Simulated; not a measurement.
# Tb4Ge8O4, PBE: a self-consistent calculation at fixed positions

Program: an electronic-structure code (development build), plane waves with its own PAW datasets. The cell is a known structure type with other elements put in, then strained and with its atoms displaced. It was generated, and needn't be a real material.

## Input

Lengths are in Å, energies in eV and positions fractional. Keys for the starting density, mixing and convergence are left out.

```yaml
crystal:
  lattice:
    - [0.004268, 0.003547, 8.544688]
    - [4.25326, -0.003566, 0.002122]
    - [2.117781, 8.038281, -4.267962]
  atoms:
    - { symbol: Tb, position: [0.705529, 0.796521, 0.404143] }
    - { symbol: Tb, position: [0.29961, 0.193337, 0.607888] }
    - { symbol: Ge, position: [0.07521, 0.465092, 0.14312] }
    - { symbol: Ge, position: [0.943666, 0.553575, 0.85645] }
    - { symbol: Ge, position: [0.643502, 0.197545, 0.581065] }
    - { symbol: Ge, position: [0.046731, 0.799957, 0.403289] }
    - { symbol: Ge, position: [0.350775, 0.817534, 0.387166] }
    - { symbol: Ge, position: [0.953474, 0.190051, 0.596724] }
    - { symbol: Ge, position: [0.575048, 0.417496, 0.153424] }
    - { symbol: Ge, position: [0.430487, 0.57704, 0.855427] }
    - { symbol: Tb, position: [0.245834, 0.008615, 0.995094] }
    - { symbol: Tb, position: [0.745651, 0.990152, 0.006193] }
    - { symbol: O, position: [0.398671, 0.368462, 0.291966] }
    - { symbol: O, position: [0.12102, 0.637169, 0.729098] }
    - { symbol: O, position: [0.615308, 0.625822, 0.716726] }
    - { symbol: O, position: [0.89669, 0.349082, 0.293183] }
kpoints:
  mp_grid: { grid: [3, 5, 3], shift: [0.0, 0.0, 0.5] }
magnetization:
  spin_polarized: false
scf:
  occupations: { method: fermi_dirac }
  lower_state_search: "off"
hamiltonian:
  pseudopotentials: { kind: paw }
  xc: pbe
basis:
  ecutwfc: 420
```

## Result

- Free energy: -76380.5625 eV per cell, -4773.7852 eV per atom (its zero depends on the PAW datasets)
- Energy extrapolated to zero smearing: -76378.9517 eV per cell
- Valence electrons: 212
- k-points at the start of the run: 23
- Spin: not polarised

Electrons near each atom are the smooth valence density's integral over a sphere (radii in Å: Tb 1.40, Ge 1.40, O 0.95). The spheres may overlap, only waves up to 11 Å⁻¹ are summed, and the values aren't ionic charges.

| Atom | Electrons |
|---|---|
| Tb 1 | 16.99 |
| Tb 2 | 16.95 |
| Ge 3 | 12.85 |
| Ge 4 | 12.84 |
| Ge 5 | 12.82 |
| Ge 6 | 12.79 |
| Ge 7 | 12.76 |
| Ge 8 | 12.85 |
| Ge 9 | 12.96 |
| Ge 10 | 13.00 |
| Tb 11 | 16.85 |
| Tb 12 | 16.81 |
| O 13 | 5.44 |
| O 14 | 5.44 |
| O 15 | 5.40 |
| O 16 | 5.42 |

Long-wave Fourier components of the smooth valence density, as its integral over the cell times exp(-iG·r), in electrons:

| h k l | d, Å | Re | Im |
|---|---|---|---|
| 0 0 1 | 8.042 | -9.19 | -1.39 |
| 1 0 0 | 7.548 | -0.73 | -1.22 |
| 1 0 -1 | 7.543 | -4.42 | -4.24 |
| 1 0 1 | 4.543 | 6.10 | -1.70 |
| 1 0 -2 | 4.540 | 2.61 | 4.66 |
| 2 0 -1 | 4.272 | 8.94 | -2.84 |
| 0 1 0 | 4.114 | -1.48 | 0.83 |
| 0 1 1 | 4.110 | -2.68 | 1.82 |
| 0 0 2 | 4.021 | 21.2 | 2.78 |
| 1 1 0 | 3.809 | -3.10 | 2.01 |
| 1 -1 -1 | 3.806 | -1.90 | -0.70 |
| 2 0 0 | 3.774 | -5.50 | -3.60 |
| 2 0 -2 | 3.772 | -5.86 | -6.66 |
| 1 1 -1 | 3.444 | -4.17 | 2.83 |

This state isn't known to be the ground state.
